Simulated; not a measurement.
# S6I4Al4, r2SCAN: a self-consistent calculation at fixed positions

Program: an electronic-structure code (development build), plane waves with its own PAW datasets. The cell is a known structure type with other elements put in, at an estimated volume. It was generated, and needn't be a real material.

## Input

Lengths are in Å, energies in eV and positions fractional. Keys for the starting density, mixing and convergence are left out.

```yaml
crystal:
  lattice:
    - [0.0, 3.993518, 0.0]
    - [9.13405, -1.996759, 0.0]
    - [-3.201554, 1.996759, -9.738079]
  atoms:
    - { symbol: S, position: [0.46514, 0.62301, 0.69273] }
    - { symbol: S, position: [0.53486, 0.37699, 0.30727] }
    - { symbol: S, position: [0.24647, 0.69014, 0.1972] }
    - { symbol: S, position: [0.75353, 0.30986, 0.8028] }
    - { symbol: S, position: [0.16911, 0.94808, 0.60986] }
    - { symbol: S, position: [0.83089, 0.05192, 0.39014] }
    - { symbol: I, position: [0.85845, 0.65895, 0.94205] }
    - { symbol: I, position: [0.14155, 0.34105, 0.05795] }
    - { symbol: I, position: [0.57512, 0.98194, 0.8317] }
    - { symbol: I, position: [0.42488, 0.01806, 0.1683] }
    - { symbol: Al, position: [0.66024, 0.73568, 0.4152] }
    - { symbol: Al, position: [0.33976, 0.26432, 0.5848] }
    - { symbol: Al, position: [0.07309, 0.61488, 0.4687] }
    - { symbol: Al, position: [0.92691, 0.38512, 0.5313] }
kpoints:
  mp_grid: { grid: [5, 2, 2], shift: [0.5, 0.0, 0.0] }
magnetization:
  spin_polarized: false
scf:
  occupations: { method: fermi_dirac }
  lower_state_search: "off"
hamiltonian:
  pseudopotentials: { kind: paw }
  xc: r2scan
basis:
  ecutwfc: 500
```

## Result

- Free energy: -37700.9400 eV per cell, -2692.9243 eV per atom (its zero depends on the PAW datasets)
- Energy extrapolated to zero smearing: -37700.7538 eV per cell
- Valence electrons: 116
- k-points at the start of the run: 12
- Spin: not polarised

Electrons near each atom are the smooth valence density's integral over a sphere (radii in Å: S 1.32, I 1.40, Al 1.40). The spheres may overlap, only waves up to 11 Å⁻¹ are summed, and the values aren't ionic charges.

| Atom | Electrons |
|---|---|
| S 1 | 5.00 |
| S 2 | 5.00 |
| S 3 | 4.95 |
| S 4 | 4.95 |
| S 5 | 5.00 |
| S 6 | 5.00 |
| I 7 | 14.91 |
| I 8 | 14.91 |
| I 9 | 14.89 |
| I 10 | 14.89 |
| Al 11 | 1.82 |
| Al 12 | 1.82 |
| Al 13 | 2.05 |
| Al 14 | 2.05 |

Long-wave Fourier components of the smooth valence density, as its integral over the cell times exp(-iG·r), in electrons:

| h k l | d, Å | Re | Im |
|---|---|---|---|
| 0 0 1 | 9.738 | 27.5 | 0.00 |
| 0 1 0 | 8.677 | 8.65 | 0.00 |
| 0 1 -1 | 7.801 | 6.06 | 0.00 |
| 0 1 1 | 5.660 | -12.2 | 0.00 |
| 0 1 -2 | 4.958 | -9.01 | 0.00 |
| 0 0 2 | 4.869 | -1.17 | 0.00 |
| 0 2 -1 | 4.523 | -4.61 | 0.00 |
| 0 2 0 | 4.339 | 13.0 | 0.00 |
| 0 2 -2 | 3.900 | -23.0 | 0.00 |
| 1 0 0 | 3.869 | -8.87 | 0.00 |
| 1 -1 1 | 3.869 | -8.88 | 0.00 |
| 0 1 2 | 3.773 | -24.5 | 0.00 |
| 1 0 1 | 3.766 | -14.0 | 0.00 |
| 1 -1 0 | 3.766 | -13.9 | 0.00 |

This state isn't known to be the ground state.
